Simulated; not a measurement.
# Si2Mn2Tb, LDA: a self-consistent calculation at fixed positions

Program: an electronic-structure code (development build), plane waves with its own PAW datasets. The cell is strained, with displaced atoms. It was generated, and needn't be a real material.

## Input

Lengths are in Å, energies in eV and positions fractional. Keys for the starting density, mixing and convergence are left out.

```yaml
crystal:
  lattice:
    - [-0.030892, 4.141399, -0.051512]
    - [3.793074, -0.030892, 0.003949]
    - [1.875832, 2.123857, -5.109127]
  atoms:
    - { symbol: Si, position: [0.367828, 0.374532, 0.248701] }
    - { symbol: Si, position: [0.591178, 0.628184, 0.760352] }
    - { symbol: Mn, position: [0.741017, 0.263108, 0.503249] }
    - { symbol: Mn, position: [0.283521, 0.744316, 0.50062] }
    - { symbol: Tb, position: [0.992459, 0.996921, 0.00667] }
kpoints:
  mp_grid: { grid: [5, 5, 4], shift: [0.0, 0.5, 0.0] }
magnetization:
  spin_polarized: false
scf:
  occupations: { method: methfessel_paxton, width: 0.0877 }
  lower_state_search: "off"
hamiltonian:
  pseudopotentials: { kind: paw }
  xc: lda
basis:
  ecutwfc: 420
```

## Result

- Free energy: -18630.4052 eV per cell, -3726.0810 eV per atom (its zero depends on the PAW datasets)
- Energy extrapolated to zero smearing: -18630.3922 eV per cell
- Valence electrons: 57
- k-points at the start of the run: 51
- Spin: not polarised

Electrons near each atom are the smooth valence density's integral over a sphere (radii in Å: Si 1.40, Mn 1.40, Tb 1.40). The spheres may overlap, only waves up to 11 Å⁻¹ are summed, and the values aren't ionic charges.

| Atom | Electrons |
|---|---|
| Si 1 | 3.78 |
| Si 2 | 3.80 |
| Mn 3 | 14.85 |
| Mn 4 | 14.89 |
| Tb 5 | 16.92 |

Long-wave Fourier components of the smooth valence density, as its integral over the cell times exp(-iG·r), in electrons:

| h k l | d, Å | Re | Im |
|---|---|---|---|
| 0 0 1 | 5.084 | -10.4 | -0.34 |
| 1 0 1 | 3.869 | 14.2 | -0.46 |
| 1 0 0 | 3.800 | 7.66 | 0.51 |
| 0 1 0 | 3.556 | 9.48 | 0.31 |
| 0 1 1 | 3.551 | 12.3 | -0.26 |
| 1 -1 0 | 2.818 | -6.78 | 1.65 |
| 1 1 1 | 2.775 | -7.03 | 2.69 |
| 1 0 2 | 2.656 | 9.37 | -0.06 |
| 1 0 -1 | 2.590 | 13.8 | 0.89 |
| 0 0 2 | 2.542 | 27.2 | -1.22 |
| 0 1 -1 | 2.530 | 11.8 | 0.62 |
| 0 1 2 | 2.525 | 9.34 | -0.62 |
| 1 -1 1 | 2.485 | 27.6 | -1.34 |
| 1 1 2 | 2.453 | 27.5 | -2.42 |

This state isn't known to be the ground state.
